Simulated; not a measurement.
# YSn3, a composed functional: a self-consistent calculation at fixed positions

Program: an electronic-structure code (development build), plane waves with its own PAW datasets. The cell is a known structure type with other elements put in, at an estimated volume. It was generated, and needn't be a real material.

## Input

Lengths are in Å, energies in eV and positions fractional. Keys for the starting density, mixing and convergence are left out.

```yaml
crystal:
  lattice:
    - [4.703322, 0.0, 0.0]
    - [0.0, 4.703322, 0.0]
    - [0.0, 0.0, 4.703322]
  atoms:
    - { symbol: "Y", position: [0.0, 0.0, 0.0] }
    - { symbol: Sn, position: [0.0, 0.5, 0.5] }
    - { symbol: Sn, position: [0.5, 0.0, 0.5] }
    - { symbol: Sn, position: [0.5, 0.5, 0.0] }
kpoints:
  mp_grid: { grid: [2, 2, 2], shift: [0, 0, 0] }
magnetization:
  spin_polarized: false
scf:
  occupations: { method: fermi_dirac }
hamiltonian:
  pseudopotentials: { kind: paw }
  xc:
    exchange: pbe
    correlation: pbe
    exx: { coeff: 0.208, omega: 0.117 }
basis:
  ecutwfc: 420
```

## Result

The hybrid ran on the mesh above. Its free energy and density were then corrected to a 4×4×4 mesh, by adding the change that a PBE run showed between the two meshes.

- Free energy: -21935.4707 eV per cell, -5483.8677 eV per atom (its zero depends on the PAW datasets)
- Valence electrons: 53
- k-points at the start of the run: 4
- Spin: not polarised

Electrons near each atom are the smooth valence density's integral over a sphere (radii in Å: Y 1.40, Sn 1.40). The spheres may overlap, only waves up to 11 Å⁻¹ are summed, and the values aren't ionic charges.

| Atom | Electrons |
|---|---|
| Y 1 | 8.80 |
| Sn 2 | 12.21 |
| Sn 3 | 12.21 |
| Sn 4 | 12.21 |

Long-wave Fourier components of the smooth valence density, as its integral over the cell times exp(-iG·r), in electrons:

| h k l | d, Å | Re | Im |
|---|---|---|---|
| 0 0 1 | 4.703 | -3.23 | 0.00 |
| 0 1 0 | 4.703 | -3.23 | 0.00 |
| 1 0 0 | 4.703 | -3.23 | 0.00 |
| 0 1 1 | 3.326 | -3.12 | 0.00 |
| 0 1 -1 | 3.326 | -3.12 | 0.00 |
| 1 0 1 | 3.326 | -3.12 | 0.00 |
| 1 0 -1 | 3.326 | -3.12 | 0.00 |
| 1 1 0 | 3.326 | -3.12 | 0.00 |
| 1 -1 0 | 3.326 | -3.12 | 0.00 |
| 1 1 1 | 2.716 | 26.8 | 0.00 |
| 1 1 -1 | 2.716 | 26.8 | 0.00 |
| 1 -1 1 | 2.716 | 26.8 | 0.00 |
| 1 -1 -1 | 2.716 | 26.8 | 0.00 |
| 0 0 2 | 2.352 | 22.8 | 0.00 |

This state isn't known to be the ground state.
